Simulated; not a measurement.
# Bi4I4S4, PBE: a self-consistent calculation at fixed positions

Program: an electronic-structure code (development build), plane waves with its own PAW datasets. The cell matches entry 1535800 of the Crystallography Open Database, at 0.974 times its volume per atom.

## Input

Lengths are in Å, energies in eV and positions fractional. Keys for the starting density, mixing and convergence are left out.

```yaml
crystal:
  lattice:
    - [8.386809, 0.0, 0.0]
    - [0.0, 10.062188, 0.0]
    - [0.0, 0.0, 4.104183]
  atoms:
    - { symbol: Bi, position: [0.13, 0.127, 0.25] }
    - { symbol: Bi, position: [0.87, 0.873, 0.75] }
    - { symbol: Bi, position: [0.63, 0.373, 0.25] }
    - { symbol: Bi, position: [0.37, 0.627, 0.75] }
    - { symbol: I, position: [0.48, 0.82, 0.25] }
    - { symbol: I, position: [0.52, 0.18, 0.75] }
    - { symbol: I, position: [0.98, 0.68, 0.25] }
    - { symbol: I, position: [0.02, 0.32, 0.75] }
    - { symbol: S, position: [0.825, 0.04, 0.25] }
    - { symbol: S, position: [0.175, 0.96, 0.75] }
    - { symbol: S, position: [0.325, 0.46, 0.25] }
    - { symbol: S, position: [0.675, 0.54, 0.75] }
kpoints:
  mp_grid: { grid: [2, 2, 5], shift: [0.0, 0.0, 0.0] }
magnetization:
  spin_polarized: false
scf:
  occupations: { method: fermi_dirac }
  lower_state_search: "off"
hamiltonian:
  pseudopotentials: { kind: paw }
  xc: pbe
basis:
  ecutwfc: 420
```

## Result

- Free energy: -83249.2286 eV per cell, -6937.4357 eV per atom (its zero depends on the PAW datasets)
- Energy extrapolated to zero smearing: -83249.2283 eV per cell
- Valence electrons: 152
- k-points at the start of the run: 12
- Spin: not polarised

Electrons near each atom are the smooth valence density's integral over a sphere (radii in Å: Bi 1.40, I 1.40, S 1.32). The spheres may overlap, only waves up to 11 Å⁻¹ are summed, and the values aren't ionic charges.

| Atom | Electrons |
|---|---|
| Bi 1 | 12.71 |
| Bi 2 | 12.71 |
| Bi 3 | 12.71 |
| Bi 4 | 12.71 |
| I 5 | 15.13 |
| I 6 | 15.13 |
| I 7 | 15.13 |
| I 8 | 15.13 |
| S 9 | 5.29 |
| S 10 | 5.29 |
| S 11 | 5.29 |
| S 12 | 5.29 |

Long-wave Fourier components of the smooth valence density, as its integral over the cell times exp(-iG·r), in electrons:

| h k l | d, Å | Re | Im |
|---|---|---|---|
| 1 1 0 | 6.442 | 7.78 | 0.00 |
| 1 -1 0 | 6.442 | 7.78 | 0.00 |
| 0 2 0 | 5.031 | -20.7 | 0.00 |
| 1 2 0 | 4.314 | -18.6 | 0.00 |
| 1 -2 0 | 4.314 | 18.6 | 0.00 |
| 2 0 0 | 4.193 | 37.4 | 0.00 |
| 2 1 0 | 3.871 | -36.0 | 0.00 |
| 2 -1 0 | 3.871 | 36.0 | 0.00 |
| 0 1 1 | 3.800 | 12.4 | 0.00 |
| 0 1 -1 | 3.800 | -12.4 | 0.00 |
| 1 1 1 | 3.462 | -9.39 | 0.00 |
| 1 1 -1 | 3.462 | 9.39 | 0.00 |
| 1 -1 1 | 3.462 | -9.39 | 0.00 |
| 1 -1 -1 | 3.462 | 9.39 | 0.00 |

This state isn't known to be the ground state.
